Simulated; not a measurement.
# CrVO2, PBE with spin-orbit coupling: a self-consistent calculation at fixed positions

Program: an electronic-structure code (development build), plane waves with its own PAW datasets. The cell is a known structure type with other elements put in, at an estimated volume. It was generated, and needn't be a real material.

## Input

Lengths are in Å, energies in eV and positions fractional. Keys for the starting density, mixing and convergence are left out.

```yaml
crystal:
  lattice:
    - [1.414254, 2.449557, 0.0]
    - [-1.414254, 2.449557, 0.0]
    - [0.0, -1.633038, 5.92545]
  atoms:
    - { symbol: Cr, position: [0.0, 0.0, 0.0], spin: 1.3, spin_axis: [0.07517, -0.99364, 0.08387] }
    - { symbol: V, position: [0.5, 0.5, 0.5], spin: 0.0 }
    - { symbol: O, position: [0.11215, 0.11215, 0.33645] }
    - { symbol: O, position: [0.88785, 0.88785, 0.66355] }
kpoints:
  mp_grid: { grid: [7, 7, 3], shift: [0.5, 0.5, 0.5] }
magnetization:
  noncollinear: true
  spin_orbit: true
scf:
  occupations: { method: cold, width: 0.1159 }
hamiltonian:
  pseudopotentials: { kind: paw_fr }
  xc: pbe
basis:
  ecutwfc: 420
```

## Result

- Free energy: -7425.8434 eV per cell, -1856.4608 eV per atom (its zero depends on the PAW datasets)
- Valence electrons: 39
- Spin: spinor wavefunctions
- Total spin moment of the cell: about (0.1, -1.6, 0.1) μB

Electrons near each atom are the smooth valence density's integral over a sphere (radii in Å: Cr 1.40, V 1.40, O 0.95). The spheres may overlap, only waves up to 11 Å⁻¹ are summed, and the values aren't ionic charges. The spin moments are the program's own, under a smooth weight round each atom that overlaps its neighbours', so an atom can show some of a neighbour's spin and they needn't add up to the total.

| Atom | Electrons | Spin moment (x, y, z), μB |
|---|---|---|
| Cr 1 | 13.44 | 0.19, -2.49, 0.21 |
| V 2 | 13.95 | -0.09, 1.18, -0.10 |
| O 3 | 5.88 | -0.01, 0.14, -0.01 |
| O 4 | 5.88 | -0.01, 0.14, -0.01 |

Long-wave Fourier components of the smooth valence density, as its integral over the cell times exp(-iG·r), in electrons:

| h k l | d, Å | Re | Im |
|---|---|---|---|
| 0 0 1 | 5.926 | -4.61 | 0.00 |
| 0 0 2 | 2.963 | 13.5 | 0.00 |
| 0 1 0 | 2.427 | 6.72 | 0.00 |
| 1 0 0 | 2.427 | 6.72 | 0.00 |
| 1 1 -1 | 2.427 | 6.71 | 0.00 |
| 0 1 -1 | 2.361 | 15.8 | 0.00 |
| 1 0 -1 | 2.361 | 15.8 | 0.00 |
| 1 1 0 | 2.361 | 15.8 | 0.00 |
| 0 1 1 | 2.145 | 7.01 | 0.00 |
| 1 0 1 | 2.145 | 7.01 | 0.00 |
| 1 1 -2 | 2.145 | 6.99 | 0.00 |
| 0 1 -2 | 2.017 | -4.81 | 0.00 |
| 1 0 -2 | 2.017 | -4.81 | 0.00 |
| 1 1 1 | 2.017 | -4.83 | 0.00 |

This state isn't known to be the ground state.
